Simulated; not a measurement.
# Ni2Ag2O4, revPBE +U: a self-consistent calculation at fixed positions

Program: an electronic-structure code (development build), plane waves with its own PAW datasets. The cell is strained, with displaced atoms. It was generated, and needn't be a real material.

## Input

Lengths are in Å, energies in eV and positions fractional. Keys for the starting density, mixing and convergence are left out.

```yaml
crystal:
  lattice:
    - [4.232754, 2.687197, -0.122457]
    - [-1.307437, 2.507963, 0.059569]
    - [1.221295, 0.929567, 5.845345]
  atoms:
    - { symbol: Ni, position: [0.001137, 0.505888, 0.504138] }
    - { symbol: Ni, position: [0.493128, 0.995479, 0.495236] }
    - { symbol: Ag, position: [0.986129, 0.997101, 0.009139] }
    - { symbol: Ag, position: [0.495058, 0.477916, 0.002366] }
    - { symbol: O, position: [0.3727, 0.525704, 0.3491] }
    - { symbol: O, position: [0.878783, 0.98819, 0.346182] }
    - { symbol: O, position: [0.122279, 0.9874, 0.644629] }
    - { symbol: O, position: [0.617488, 0.518157, 0.642429] }
kpoints:
  mp_grid: { grid: [4, 6, 3], shift: [0.0, 0.0, 0.5] }
magnetization:
  spin_polarized: true
scf:
  occupations: { method: fermi_dirac }
hamiltonian:
  pseudopotentials: { kind: paw }
  xc: revpbe
  hubbard:
    projectors: all-electron-ortho-atomic
    sites:
      - { species: Ni, l: d, u_eff: 2.75 }
      - { species: O, l: p, u_eff: 4.31 }
    v: [{ species: [Ni, O], l: [d, p], v: 0.24, r_cut: 2.066 }]
basis:
  ecutwfc: 420
```

## Result

- Free energy: -29137.7697 eV per cell, -3642.2212 eV per atom (its zero depends on the PAW datasets)
- Energy extrapolated to zero smearing: -29137.7568 eV per cell
- Valence electrons: 98
- k-points at the start of the run: 38
- Spin: collinear
- Total spin moment of the cell: about 0.0 μB

Electrons near each atom are the smooth valence density's integral over a sphere (radii in Å: Ni 1.38, Ag 1.40, O 0.95). The spheres may overlap, only waves up to 11 Å⁻¹ are summed, and the values aren't ionic charges. The spin moments are the program's own, from other spheres that don't overlap.

| Atom | Electrons | Spin moment, μB |
|---|---|---|
| Ni 1 | 19.33 | 0.81 |
| Ni 2 | 19.38 | -0.79 |
| Ag 3 | 18.26 | 0.00 |
| Ag 4 | 18.21 | 0.00 |
| O 5 | 5.85 | 0.00 |
| O 6 | 5.84 | -0.02 |
| O 7 | 5.85 | 0.00 |
| O 8 | 5.84 | 0.02 |

Long-wave Fourier components of the smooth valence density, as its integral over the cell times exp(-iG·r), in electrons:

| h k l | d, Å | Re | Im |
|---|---|---|---|
| 0 0 1 | 5.876 | -12.6 | -1.65 |
| 1 0 0 | 4.869 | 0.00 | -0.17 |
| 1 0 1 | 4.249 | 0.09 | 1.79 |
| 1 0 -1 | 3.393 | -0.10 | 1.61 |
| 0 0 2 | 2.938 | 46.3 | -1.98 |
| 0 1 0 | 2.816 | 0.17 | 1.26 |
| 1 0 2 | 2.811 | -0.10 | -2.22 |
| 0 1 1 | 2.586 | 0.30 | -4.37 |
| 1 1 0 | 2.517 | 8.51 | 2.44 |
| 0 1 -1 | 2.496 | 0.00 | -1.92 |
| 1 1 1 | 2.458 | 46.9 | 2.56 |
| 2 0 1 | 2.453 | 9.04 | 1.48 |
| 2 0 0 | 2.434 | 45.4 | 3.35 |
| 1 -1 0 | 2.365 | 7.23 | -0.48 |

This state isn't known to be the ground state.
